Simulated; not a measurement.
# Cu, r2SCAN: a self-consistent calculation at fixed positions

Program: an electronic-structure code (development build), plane waves with its own PAW datasets. The system is an isolated atom, molecule or cluster in a periodic box.

## Input

Lengths are in Å, energies in eV and positions fractional. Keys for the starting density, mixing and convergence are left out.

```yaml
crystal:
  lattice:
    - [11.636193, 0.0, 0.0]
    - [0.0, 10.943299, 0.0]
    - [0.0, 0.0, 10.753055]
  atoms:
    - { symbol: Cu, position: [0.517869, 0.155245, 0.663461] }
kpoints:
  mp_grid: { grid: [1, 1, 1], shift: [0.0, 0.0, 0.0] }
magnetization:
  spin_polarized: false
scf:
  occupations: { method: fermi_dirac }
  lower_state_search: "off"
hamiltonian:
  pseudopotentials: { kind: paw }
  xc: r2scan
basis:
  ecutwfc: 500
```

## Result

- Free energy: -6627.0384 eV per cell, -6627.0384 eV per atom (its zero depends on the PAW datasets)
- Energy extrapolated to zero smearing: -6626.9633 eV per cell
- Valence electrons: 19
- k-points at the start of the run: 1
- Spin: not polarised

Electrons near each atom are the smooth valence density's integral over a sphere (radii in Å: Cu 1.40). The spheres may overlap, only waves up to 11 Å⁻¹ are summed, and the values aren't ionic charges.

| Atom | Electrons |
|---|---|
| Cu 1 | 17.91 |

Long-wave Fourier components of the smooth valence density, as its integral over the cell times exp(-iG·r), in electrons:

| h k l | d, Å | Re | Im |
|---|---|---|---|
| 1 0 0 | 11.636 | -18.5 | 2.08 |
| 0 1 0 | 10.943 | 10.4 | -15.4 |
| 0 0 1 | 10.753 | -9.58 | 15.8 |
| 1 1 0 | 7.972 | -8.43 | 16.1 |
| 1 -1 0 | 7.972 | -11.8 | -13.8 |
| 1 0 1 | 7.897 | 7.59 | -16.5 |
| 1 0 -1 | 7.897 | 11.1 | 14.4 |
| 0 1 1 | 7.670 | 7.57 | 16.4 |
| 0 1 -1 | 7.670 | -18.1 | -0.93 |
| 1 1 1 | 6.404 | -9.18 | -15.2 |
| 1 1 -1 | 6.404 | 17.7 | -1.07 |
| 1 -1 1 | 6.404 | 17.5 | -2.89 |
| 1 -1 -1 | 6.404 | -5.57 | 16.8 |
| 2 0 0 | 5.818 | 17.1 | -3.90 |

This state isn't known to be the ground state.
